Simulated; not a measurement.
# Br2Ag2, a composed functional: a self-consistent calculation at fixed positions

Program: an electronic-structure code (development build), plane waves with its own PAW datasets. The cell is strained, with displaced atoms. It was generated, and needn't be a real material.

## Input

Lengths are in Å, energies in eV and positions fractional. Keys for the starting density, mixing and convergence are left out.

```yaml
crystal:
  lattice:
    - [-3.016874, -0.009143, 2.842959]
    - [2.872152, -0.084874, 2.698237]
    - [-0.075731, 5.790013, -0.094016]
  atoms:
    - { symbol: Br, position: [0.028699, 0.006121, 0.525028] }
    - { symbol: Br, position: [0.616112, 0.475075, 0.035093] }
    - { symbol: Ag, position: [0.99371, 0.956215, 0.022649] }
    - { symbol: Ag, position: [0.457806, 0.522506, 0.504268] }
kpoints:
  mp_grid: { grid: [3, 3, 2], shift: [0, 0, 0] }
magnetization:
  spin_polarized: false
scf:
  occupations: { method: fermi_dirac }
hamiltonian:
  pseudopotentials: { kind: paw }
  xc:
    exchange: pbe
    correlation: pbe
    exx: { coeff: 0.42, omega: 0.274 }
basis:
  ecutwfc: 420
```

## Result

The hybrid ran on the mesh above. Its free energy and density were then corrected to a 4×5×3 mesh, by adding the change that a PBE run showed between the two meshes.

- Free energy: -20766.3704 eV per cell, -5191.5926 eV per atom (its zero depends on the PAW datasets)
- Valence electrons: 52
- k-points at the start of the run: 10
- Spin: not polarised

Electrons near each atom are the smooth valence density's integral over a sphere (radii in Å: Br 1.40, Ag 1.40). The spheres may overlap, only waves up to 11 Å⁻¹ are summed, and the values aren't ionic charges.

| Atom | Electrons |
|---|---|
| Br 1 | 6.17 |
| Br 2 | 6.25 |
| Ag 3 | 18.05 |
| Ag 4 | 17.93 |

Long-wave Fourier components of the smooth valence density, as its integral over the cell times exp(-iG·r), in electrons:

| h k l | d, Å | Re | Im |
|---|---|---|---|
| 0 0 1 | 5.786 | -0.23 | -2.28 |
| 1 0 0 | 4.138 | 1.59 | -1.19 |
| 0 1 0 | 3.931 | -0.37 | 5.30 |
| 1 0 -1 | 3.376 | 20.0 | 8.25 |
| 1 0 1 | 3.356 | 21.6 | 5.83 |
| 0 1 -1 | 3.318 | 19.3 | 2.29 |
| 0 1 1 | 3.189 | 19.8 | 0.38 |
| 1 -1 0 | 2.941 | 28.1 | -0.46 |
| 0 0 2 | 2.893 | 29.1 | -6.07 |
| 1 1 0 | 2.767 | 27.6 | 3.40 |
| 1 -1 1 | 2.651 | -1.10 | -9.84 |
| 1 -1 -1 | 2.593 | 0.56 | -7.10 |
| 1 1 -1 | 2.530 | -1.12 | 2.72 |
| 1 1 1 | 2.463 | -0.52 | 0.21 |

This state isn't known to be the ground state.
